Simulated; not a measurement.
# Se4Er2, PBE: a self-consistent calculation at fixed positions

Program: an electronic-structure code (development build), plane waves with its own PAW datasets. The cell is a known structure type with other elements put in, then strained and with its atoms displaced. It was generated, and needn't be a real material.

## Input

Lengths are in Å, energies in eV and positions fractional. Keys for the starting density, mixing and convergence are left out.

```yaml
crystal:
  lattice:
    - [4.129382, 0.006732, 0.054477]
    - [0.006732, 3.90109, -0.03382]
    - [0.111309, -0.069101, 8.52942]
  atoms:
    - { symbol: Se, position: [0.980378, 0.0205, 0.009111] }
    - { symbol: Se, position: [0.489317, 0.477106, 0.005717] }
    - { symbol: Se, position: [0.485818, 0.995497, 0.640508] }
    - { symbol: Se, position: [0.979623, 0.505199, 0.36728] }
    - { symbol: Er, position: [0.504034, 0.971671, 0.273337], spin: 3.0 }
    - { symbol: Er, position: [0.004766, 0.543904, 0.742573], spin: -3.0 }
kpoints:
  mp_grid: { grid: [4, 5, 2], shift: [0.0, 0.0, 0.0] }
magnetization:
  spin_polarized: true
scf:
  occupations: { method: fermi_dirac }
hamiltonian:
  pseudopotentials: { kind: paw }
  xc: pbe
basis:
  ecutwfc: 420
```

## Result

- Free energy: -46059.2757 eV per cell, -7676.5460 eV per atom (its zero depends on the PAW datasets)
- Energy extrapolated to zero smearing: -46059.1566 eV per cell
- Valence electrons: 108
- k-points at the start of the run: 22
- Spin: collinear
- Total spin moment of the cell: about 0.0 μB

Electrons near each atom are the smooth valence density's integral over a sphere (radii in Å: Se 1.40, Er 1.40). The spheres may overlap, only waves up to 11 Å⁻¹ are summed, and the values aren't ionic charges. The spin moments are the program's own, from other spheres that don't overlap.

| Atom | Electrons | Spin moment, μB |
|---|---|---|
| Se 1 | 14.98 | 0.00 |
| Se 2 | 14.98 | 0.00 |
| Se 3 | 15.09 | -0.01 |
| Se 4 | 15.09 | 0.02 |
| Er 5 | 19.87 | 2.62 |
| Er 6 | 19.87 | -2.62 |

Long-wave Fourier components of the smooth valence density, as its integral over the cell times exp(-iG·r), in electrons:

| h k l | d, Å | Re | Im |
|---|---|---|---|
| 0 0 1 | 8.526 | 6.35 | -0.72 |
| 0 0 2 | 4.263 | -11.9 | 1.17 |
| 1 0 0 | 4.128 | -0.13 | 1.15 |
| 0 1 0 | 3.901 | 0.40 | 4.92 |
| 1 0 1 | 3.755 | 4.13 | 13.8 |
| 1 0 -1 | 3.678 | -1.86 | -13.1 |
| 0 1 -1 | 3.570 | 0.56 | 8.46 |
| 0 1 1 | 3.525 | -2.77 | -17.0 |
| 1 0 2 | 3.005 | -1.99 | 16.3 |
| 1 0 -2 | 2.928 | 2.77 | -14.6 |
| 0 1 -2 | 2.902 | -0.15 | 7.07 |
| 0 1 2 | 2.854 | -1.50 | -25.2 |
| 0 0 3 | 2.842 | 46.1 | -5.37 |
| 1 1 0 | 2.841 | -27.2 | 1.98 |

A later search on this cell and these settings reached a state 2.8 meV per atom lower, so the state above isn't the ground state. An open f shell has many self-consistent states, and a run often ends in a higher one.
